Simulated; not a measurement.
# CH2, r2SCAN: a self-consistent calculation at fixed positions

Program: an electronic-structure code (development build), plane waves with its own PAW datasets. The system is an isolated atom, molecule or cluster in a periodic box.

## Input

Lengths are in Å, energies in eV and positions fractional. Keys for the starting density, mixing and convergence are left out.

```yaml
crystal:
  lattice:
    - [9.024075, 0.0, 0.0]
    - [0.0, 9.594044, 0.0]
    - [0.0, 0.0, 10.686017]
  atoms:
    - { symbol: C, position: [0.529562081, 0.466837059, 0.493917562], spin: 2.0 }
    - { symbol: H, position: [0.470437919, 0.499434555, 0.416834639] }
    - { symbol: H, position: [0.491062482, 0.533162941, 0.583165361] }
kpoints:
  mp_grid: { grid: [1, 1, 1], shift: [0.0, 0.0, 0.0] }
magnetization:
  spin_polarized: true
scf:
  occupations: { method: fermi_dirac, width: 0.0411 }
hamiltonian:
  pseudopotentials: { kind: paw }
  xc: r2scan
basis:
  ecutwfc: 500
```

## Result

- Free energy: -279.3244 eV per cell, -93.1081 eV per atom (its zero depends on the PAW datasets)
- Energy extrapolated to zero smearing: -279.3244 eV per cell
- Valence electrons: 6
- k-points at the start of the run: 1
- Spin: collinear
- Total spin moment of the cell: about 2.0 μB

Electrons near each atom are the smooth valence density's integral over a sphere (radii in Å: C 1.06, H 0.66). The spheres may overlap, only waves up to 11 Å⁻¹ are summed, and the values aren't ionic charges. The spin moments are the program's own, from other spheres that don't overlap.

| Atom | Electrons | Spin moment, μB |
|---|---|---|
| C 1 | 3.72 | 0.32 |
| H 2 | 0.94 | 0.01 |
| H 3 | 0.74 | 0.01 |

Long-wave Fourier components of the smooth valence density, as its integral over the cell times exp(-iG·r), in electrons:

| h k l | d, Å | Re | Im |
|---|---|---|---|
| 0 0 1 | 10.686 | -5.50 | -0.14 |
| 0 1 0 | 9.594 | -5.57 | -0.64 |
| 1 0 0 | 9.024 | -5.55 | 0.52 |
| 0 1 1 | 7.139 | 5.00 | 0.76 |
| 0 1 -1 | 7.139 | 5.22 | 0.48 |
| 1 0 1 | 6.895 | 5.07 | -0.38 |
| 1 0 -1 | 6.895 | 5.11 | -0.63 |
| 1 1 0 | 6.573 | 5.27 | 0.11 |
| 1 -1 0 | 6.573 | 5.04 | -1.05 |
| 1 1 1 | 5.599 | -4.71 | -0.23 |
| 1 1 -1 | 5.599 | -4.97 | 0.02 |
| 1 -1 1 | 5.599 | -4.70 | 0.90 |
| 1 -1 -1 | 5.599 | -4.54 | 1.15 |
| 0 0 2 | 5.343 | 4.24 | 0.25 |

This state isn't known to be the ground state.
